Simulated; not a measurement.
# Ag2C, PBE: a self-consistent calculation at fixed positions

Program: an electronic-structure code (development build), plane waves with its own PAW datasets. The cell is a known structure type with other elements put in, at an estimated volume. It was generated, and needn't be a real material.

## Input

Lengths are in Å, energies in eV and positions fractional. Keys for the starting density, mixing and convergence are left out.

```yaml
crystal:
  lattice:
    - [3.249959, 0.0, 0.0]
    - [-1.62498, 2.814549, 0.0]
    - [0.0, 0.0, 5.175826]
  atoms:
    - { symbol: Ag, position: [0.3333, 0.6667, 0.25201] }
    - { symbol: Ag, position: [0.6667, 0.3333, 0.74799] }
    - { symbol: C, position: [0.0, 0.0, 0.0] }
kpoints:
  mp_grid: { grid: [6, 6, 4], shift: [0.0, 0.0, 0.0] }
magnetization:
  spin_polarized: false
scf:
  occupations: { method: fermi_dirac }
  lower_state_search: "off"
hamiltonian:
  pseudopotentials: { kind: paw }
  xc: pbe
basis:
  ecutwfc: 420
```

## Result

- Free energy: -15427.5492 eV per cell, -5142.5164 eV per atom (its zero depends on the PAW datasets)
- Energy extrapolated to zero smearing: -15427.5161 eV per cell
- Valence electrons: 42
- k-points at the start of the run: 47
- Spin: not polarised

Electrons near each atom are the smooth valence density's integral over a sphere (radii in Å: Ag 1.40, C 1.06). The spheres may overlap, only waves up to 11 Å⁻¹ are summed, and the values aren't ionic charges.

| Atom | Electrons |
|---|---|
| Ag 1 | 18.06 |
| Ag 2 | 18.06 |
| C 3 | 3.46 |

Long-wave Fourier components of the smooth valence density, as its integral over the cell times exp(-iG·r), in electrons:

| h k l | d, Å | Re | Im |
|---|---|---|---|
| 0 0 1 | 5.176 | 2.90 | 0.00 |
| 0 1 0 | 2.814 | -9.85 | 0.00 |
| 1 0 0 | 2.814 | -9.85 | 0.00 |
| 1 -1 0 | 2.814 | -9.87 | 0.00 |
| 0 0 2 | 2.588 | -20.5 | 0.00 |
| 0 1 1 | 2.473 | 20.3 | 0.00 |
| 0 1 -1 | 2.473 | -16.7 | 0.00 |
| 1 0 1 | 2.473 | -16.7 | 0.00 |
| 1 0 -1 | 2.473 | 20.3 | 0.00 |
| 1 -1 1 | 2.473 | 20.3 | 0.00 |
| 1 -1 -1 | 2.473 | -16.7 | 0.00 |
| 0 1 2 | 1.905 | 8.40 | 0.00 |
| 0 1 -2 | 1.905 | 9.07 | 0.00 |
| 1 0 2 | 1.905 | 9.07 | 0.00 |

This state isn't known to be the ground state.
